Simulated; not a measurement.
# S8Pd2P2Na2, PBE: a self-consistent calculation at fixed positions

Program: an electronic-structure code (development build), plane waves with its own PAW datasets. The cell is strained, with displaced atoms. It was generated, and needn't be a real material.

## Input

Lengths are in Å, energies in eV and positions fractional. Keys for the starting density, mixing and convergence are left out.

```yaml
crystal:
  lattice:
    - [0.085237, 7.266461, -0.00902]
    - [7.100709, 0.085237, -0.041067]
    - [3.627341, 3.683398, -6.10885]
  atoms:
    - { symbol: S, position: [0.273664, 0.490798, 0.722157] }
    - { symbol: S, position: [0.493388, 0.985071, 0.715405] }
    - { symbol: S, position: [0.994666, 0.792467, 0.728431] }
    - { symbol: S, position: [0.796844, 0.292922, 0.722992] }
    - { symbol: S, position: [0.212632, 0.715904, 0.275272] }
    - { symbol: S, position: [0.012944, 0.19649, 0.287377] }
    - { symbol: S, position: [0.512723, 0.016402, 0.28144] }
    - { symbol: S, position: [0.718815, 0.499792, 0.288382] }
    - { symbol: Pd, position: [0.979156, 0.492435, 0.024282] }
    - { symbol: Pd, position: [0.491883, 0.007098, 0.00679] }
    - { symbol: P, position: [0.261166, 0.757543, 0.487782] }
    - { symbol: P, position: [0.739897, 0.248994, 0.495677] }
    - { symbol: Na, position: [0.249833, 0.237955, 0.517716] }
    - { symbol: Na, position: [0.729665, 0.736762, 0.505628] }
kpoints:
  mp_grid: { grid: [3, 3, 3], shift: [0.5, 0.0, 0.5] }
magnetization:
  spin_polarized: false
scf:
  occupations: { method: fermi_dirac }
  lower_state_search: "off"
hamiltonian:
  pseudopotentials: { kind: paw }
  xc: pbe
basis:
  ecutwfc: 420
```

## Result

- Free energy: -25652.8771 eV per cell, -1832.3484 eV per atom (its zero depends on the PAW datasets)
- Energy extrapolated to zero smearing: -25652.8767 eV per cell
- Valence electrons: 112
- k-points at the start of the run: 14
- Spin: not polarised

Electrons near each atom are the smooth valence density's integral over a sphere (radii in Å: S 1.32, Pd 1.40, P 1.39, Na 1.40). The spheres may overlap, only waves up to 11 Å⁻¹ are summed, and the values aren't ionic charges.

| Atom | Electrons |
|---|---|
| S 1 | 5.57 |
| S 2 | 5.54 |
| S 3 | 5.48 |
| S 4 | 5.39 |
| S 5 | 5.58 |
| S 6 | 5.50 |
| S 7 | 5.58 |
| S 8 | 5.98 |
| Pd 9 | 17.77 |
| Pd 10 | 17.57 |
| P 11 | 5.75 |
| P 12 | 5.87 |
| Na 13 | 8.22 |
| Na 14 | 8.21 |

Long-wave Fourier components of the smooth valence density, as the integral over the cell of the density times exp(-iG·r), in electrons:

| h k l | d, Å | Re | Im |
|---|---|---|---|
| 1 0 1 | 6.244 | 2.18 | -0.18 |
| 1 0 0 | 6.231 | -0.70 | 1.07 |
| 0 1 1 | 6.162 | 0.06 | 0.20 |
| 0 1 0 | 6.101 | 0.68 | -1.68 |
| 0 0 1 | 6.083 | 0.65 | -2.09 |
| 1 1 1 | 5.139 | -33.6 | 1.06 |
| 1 -1 0 | 5.018 | -34.3 | -3.10 |
| 1 1 2 | 3.945 | -34.9 | 3.52 |
| 1 1 0 | 3.907 | -34.4 | -4.89 |
| 1 -1 -1 | 3.884 | -33.7 | -5.96 |
| 1 -1 1 | 3.859 | -35.3 | 1.50 |
| 2 0 1 | 3.632 | 37.5 | 3.54 |
| 0 2 1 | 3.549 | 35.5 | -1.21 |
| 1 0 2 | 3.545 | -3.61 | -0.85 |

This state isn't known to be the ground state.
